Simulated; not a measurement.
# Hg2Lu2, r2SCAN: a self-consistent calculation at fixed positions

Program: an electronic-structure code (development build), plane waves with its own PAW datasets. The cell is strained, with displaced atoms. It was generated, and needn't be a real material.

## Input

Lengths are in Å, energies in eV and positions fractional. Keys for the starting density, mixing and convergence are left out.

```yaml
crystal:
  lattice:
    - [7.373431, 0.016157, 0.025447]
    - [0.008079, 3.615598, 0.013177]
    - [0.012724, 0.013177, 3.668248]
  atoms:
    - { symbol: Hg, position: [0.021319, 0.995447, 0.962045] }
    - { symbol: Hg, position: [0.517645, 0.047095, 0.984553] }
    - { symbol: Lu, position: [0.235099, 0.473152, 0.495047] }
    - { symbol: Lu, position: [0.740485, 0.454613, 0.457063] }
kpoints:
  mp_grid: { grid: [3, 5, 5], shift: [0.0, 0.0, 0.5] }
magnetization:
  spin_polarized: false
scf:
  occupations: { method: fermi_dirac }
  lower_state_search: "off"
hamiltonian:
  pseudopotentials: { kind: paw }
  xc: r2scan
basis:
  ecutwfc: 500
```

## Result

- Free energy: -57144.9040 eV per cell, -14286.2260 eV per atom (its zero depends on the PAW datasets)
- Energy extrapolated to zero smearing: -57144.8722 eV per cell
- Valence electrons: 90
- k-points at the start of the run: 38
- Spin: not polarised

Electrons near each atom are the smooth valence density's integral over a sphere (radii in Å: Hg 1.40, Lu 1.40). The spheres may overlap, only waves up to 11 Å⁻¹ are summed, and the values aren't ionic charges.

| Atom | Electrons |
|---|---|
| Hg 1 | 18.76 |
| Hg 2 | 18.75 |
| Lu 3 | 22.77 |
| Lu 4 | 22.77 |

Long-wave Fourier components of the smooth valence density, as its integral over the cell times exp(-iG·r), in electrons:

| h k l | d, Å | Re | Im |
|---|---|---|---|
| 1 0 0 | 7.373 | 0.72 | -0.36 |
| 2 0 0 | 3.687 | -9.37 | -12.9 |
| 0 0 1 | 3.668 | -8.80 | -0.82 |
| 0 1 0 | 3.615 | -8.55 | -12.3 |
| 1 0 1 | 3.293 | 3.53 | 2.44 |
| 1 0 -1 | 3.275 | -5.52 | -1.76 |
| 1 1 0 | 3.252 | 2.44 | 4.34 |
| 1 -1 0 | 3.241 | -2.61 | -4.22 |
| 2 0 1 | 2.609 | 51.5 | 7.65 |
| 2 0 -1 | 2.591 | 50.6 | -8.58 |
| 2 1 0 | 2.587 | 48.8 | 3.59 |
| 0 1 1 | 2.584 | 49.5 | 12.0 |
| 2 -1 0 | 2.576 | 51.9 | -4.63 |
| 0 1 -1 | 2.566 | 51.2 | -4.00 |

This state isn't known to be the ground state.
